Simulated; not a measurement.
# SeZn, a composed functional: a self-consistent calculation at fixed positions

Program: an electronic-structure code (development build), plane waves with its own PAW datasets. The cell is strained, with displaced atoms. It was generated, and needn't be a real material.

## Input

Lengths are in Å, energies in eV and positions fractional. Keys for the starting density, mixing and convergence are left out.

```yaml
crystal:
  lattice:
    - [0.045477, 2.835319, 2.934924]
    - [2.891462, -0.048004, 3.028405]
    - [2.801658, 2.838996, 0.0418]
  atoms:
    - { symbol: Se, position: [0.007231, 0.9759, 0.000822] }
    - { symbol: Zn, position: [0.273125, 0.256905, 0.206663] }
kpoints:
  mp_grid: { grid: [6, 5, 6], shift: [0.0, 0.0, 0.0] }
magnetization:
  spin_polarized: false
scf:
  occupations: { method: methfessel_paxton, width: 0.082 }
  lower_state_search: "off"
hamiltonian:
  pseudopotentials: { kind: paw }
  xc: { exchange: rpw86, correlation: lyp }
basis:
  ecutwfc: 420
```

## Result

- Free energy: -8852.7370 eV per cell, -4426.3685 eV per atom (its zero depends on the PAW datasets)
- Energy extrapolated to zero smearing: -8852.7370 eV per cell
- Valence electrons: 28
- k-points at the start of the run: 92
- Spin: not polarised

Electrons near each atom are the smooth valence density's integral over a sphere (radii in Å: Se 1.40, Zn 1.40). The spheres may overlap, only waves up to 11 Å⁻¹ are summed, and the values aren't ionic charges.

| Atom | Electrons |
|---|---|
| Se 1 | 15.12 |
| Zn 2 | 11.27 |

Long-wave Fourier components of the smooth valence density, as its integral over the cell times exp(-iG·r), in electrons:

| h k l | d, Å | Re | Im |
|---|---|---|---|
| 0 1 0 | 3.414 | 11.3 | -7.18 |
| 1 1 1 | 3.339 | 10.9 | 10.0 |
| 0 0 1 | 3.275 | 13.9 | -8.53 |
| 1 0 0 | 3.272 | 10.2 | -9.23 |
| 1 1 0 | 2.958 | 2.56 | 2.71 |
| 1 0 1 | 2.861 | 2.42 | -1.56 |
| 0 1 1 | 2.821 | 2.43 | -0.33 |
| 1 2 1 | 2.091 | 14.5 | 2.29 |
| 0 1 -1 | 2.074 | 14.2 | -0.81 |
| 2 1 1 | 2.039 | 14.4 | 0.03 |
| 1 -1 0 | 2.024 | 14.1 | -2.20 |
| 1 0 -1 | 1.996 | 13.6 | -2.92 |
| 1 1 2 | 1.994 | 13.7 | 2.98 |
| 1 2 0 | 1.806 | 8.11 | 7.44 |

This state isn't known to be the ground state.
